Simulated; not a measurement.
# OsO2K2Cl3, a composed functional: a self-consistent calculation at fixed positions

Program: an electronic-structure code (development build), plane waves with its own PAW datasets. The cell is a crystal's, with a point defect. It was generated, and needn't be a real material.

## Input

Lengths are in Å, energies in eV and positions fractional. Keys for the starting density, mixing and convergence are left out.

```yaml
crystal:
  lattice:
    - [-3.693094, 3.559209, 4.617094]
    - [3.60046, -3.432253, 4.441674]
    - [3.664991, 3.40415, -4.515675]
  atoms:
    - { symbol: Os, position: [0.998808, 0.003715, 0.007391] }
    - { symbol: O, position: [0.226165, 0.213369, 0.018132] }
    - { symbol: O, position: [0.771478, 0.809475, 0.991376] }
    - { symbol: K, position: [0.734824, 0.241871, 0.503919] }
    - { symbol: K, position: [0.251263, 0.756029, 0.501585] }
    - { symbol: Cl, position: [0.265614, 0.253412, 0.486106] }
    - { symbol: Cl, position: [0.236182, 0.758401, 0.003527] }
    - { symbol: Cl, position: [0.780127, 0.230395, 0.020409] }
kpoints:
  mp_grid: { grid: [3, 3, 4], shift: [0.5, 0.0, 0.5] }
magnetization:
  spin_polarized: false
scf:
  occupations: { method: gaussian, width: 0.0336 }
  lower_state_search: "off"
hamiltonian:
  pseudopotentials: { kind: paw }
  xc: { exchange: rpbe, correlation: lda }
basis:
  ecutwfc: 420
```

## Result

- Free energy: -19074.5213 eV per cell, -2384.3152 eV per atom (its zero depends on the PAW datasets)
- Energy extrapolated to zero smearing: -19074.5171 eV per cell
- Valence electrons: 67
- k-points at the start of the run: 18
- Spin: not polarised

Electrons near each atom are the smooth valence density's integral over a sphere (radii in Å: Os 1.40, O 0.95, K 1.40, Cl 1.28). The spheres may overlap, only waves up to 11 Å⁻¹ are summed, and the values aren't ionic charges.

| Atom | Electrons |
|---|---|
| Os 1 | 15.10 |
| O 2 | 5.52 |
| O 3 | 5.57 |
| K 4 | 7.79 |
| K 5 | 7.79 |
| Cl 6 | 6.27 |
| Cl 7 | 6.28 |
| Cl 8 | 6.37 |

Long-wave Fourier components of the smooth valence density, as its integral over the cell times exp(-iG·r), in electrons:

| h k l | d, Å | Re | Im |
|---|---|---|---|
| 1 0 -1 | 5.723 | 18.6 | 6.64 |
| 0 1 0 | 5.611 | 18.0 | -6.40 |
| 1 0 0 | 5.596 | 15.0 | -5.94 |
| 0 1 -1 | 5.444 | 18.6 | 6.05 |
| 1 -1 0 | 5.045 | 4.28 | 1.24 |
| 0 0 1 | 5.007 | 15.3 | -1.93 |
| 1 1 -1 | 4.527 | 5.25 | -0.68 |
| 1 -1 -1 | 3.632 | 18.8 | 3.33 |
| 1 -1 1 | 3.481 | 18.6 | 1.84 |
| 2 0 -1 | 3.429 | 8.00 | 0.44 |
| 1 1 0 | 3.369 | 16.5 | 1.30 |
| 1 1 -2 | 3.347 | 17.0 | 4.00 |
| 0 2 -1 | 3.313 | 9.58 | -0.50 |
| 2 -1 -1 | 3.073 | 7.64 | 4.36 |

This state isn't known to be the ground state.
